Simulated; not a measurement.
# Ge2Hf, B3LYP5: a self-consistent calculation at fixed positions

Program: an electronic-structure code (development build), plane waves with its own PAW datasets. The system is an isolated atom, molecule or cluster in a periodic box.

## Input

Lengths are in Å, energies in eV and positions fractional. Keys for the starting density, mixing and convergence are left out.

```yaml
crystal:
  lattice:
    - [12.123849, 0.0, 0.0]
    - [0.0, 11.946053, 0.0]
    - [0.0, 0.0, 13.52373]
  atoms:
    - { symbol: Ge, position: [0.477612357, 0.570411304, 0.620527076] }
    - { symbol: Hf, position: [0.576711184, 0.429588696, 0.480385171] }
    - { symbol: Ge, position: [0.423288816, 0.538852239, 0.379472924] }
kpoints:
  mp_grid: { grid: [1, 1, 1], shift: [0, 0, 0] }
magnetization:
  spin_polarized: false
scf:
  occupations: { method: cold, width: 0.0164 }
hamiltonian:
  pseudopotentials: { kind: paw }
  xc: b3lyp5
basis:
  ecutwfc: 420
```

## Result

- Free energy: -24320.0877 eV per cell, -8106.6959 eV per atom (its zero depends on the PAW datasets)
- Valence electrons: 54
- k-points at the start of the run: 1
- Spin: not polarised

Electrons near each atom are the smooth valence density's integral over a sphere (radii in Å: Ge 1.40, Hf 1.40). The spheres may overlap, only waves up to 11 Å⁻¹ are summed, and the values aren't ionic charges.

| Atom | Electrons |
|---|---|
| Ge 1 | 12.46 |
| Hf 2 | 23.76 |
| Ge 3 | 12.55 |

Long-wave Fourier components of the smooth valence density, as its integral over the cell times exp(-iG·r), in electrons:

| h k l | d, Å | Re | Im |
|---|---|---|---|
| 0 0 1 | 13.524 | -44.9 | -3.10 |
| 1 0 0 | 12.124 | -47.9 | 3.17 |
| 0 1 0 | 11.946 | -48.2 | -1.40 |
| 1 0 1 | 9.027 | 38.1 | -3.51 |
| 1 0 -1 | 9.027 | 41.3 | -6.97 |
| 0 1 1 | 8.953 | 37.1 | 7.08 |
| 0 1 -1 | 8.953 | 43.0 | 0.42 |
| 1 1 0 | 8.509 | 49.8 | -1.77 |
| 1 -1 0 | 8.509 | 35.8 | -3.02 |
| 1 1 1 | 7.202 | -37.0 | -1.56 |
| 1 1 -1 | 7.202 | -46.3 | 4.57 |
| 1 -1 1 | 7.202 | -30.5 | 6.10 |
| 1 -1 -1 | 7.202 | -28.0 | 8.16 |
| 0 0 2 | 6.762 | 24.1 | 5.72 |

This state isn't known to be the ground state.
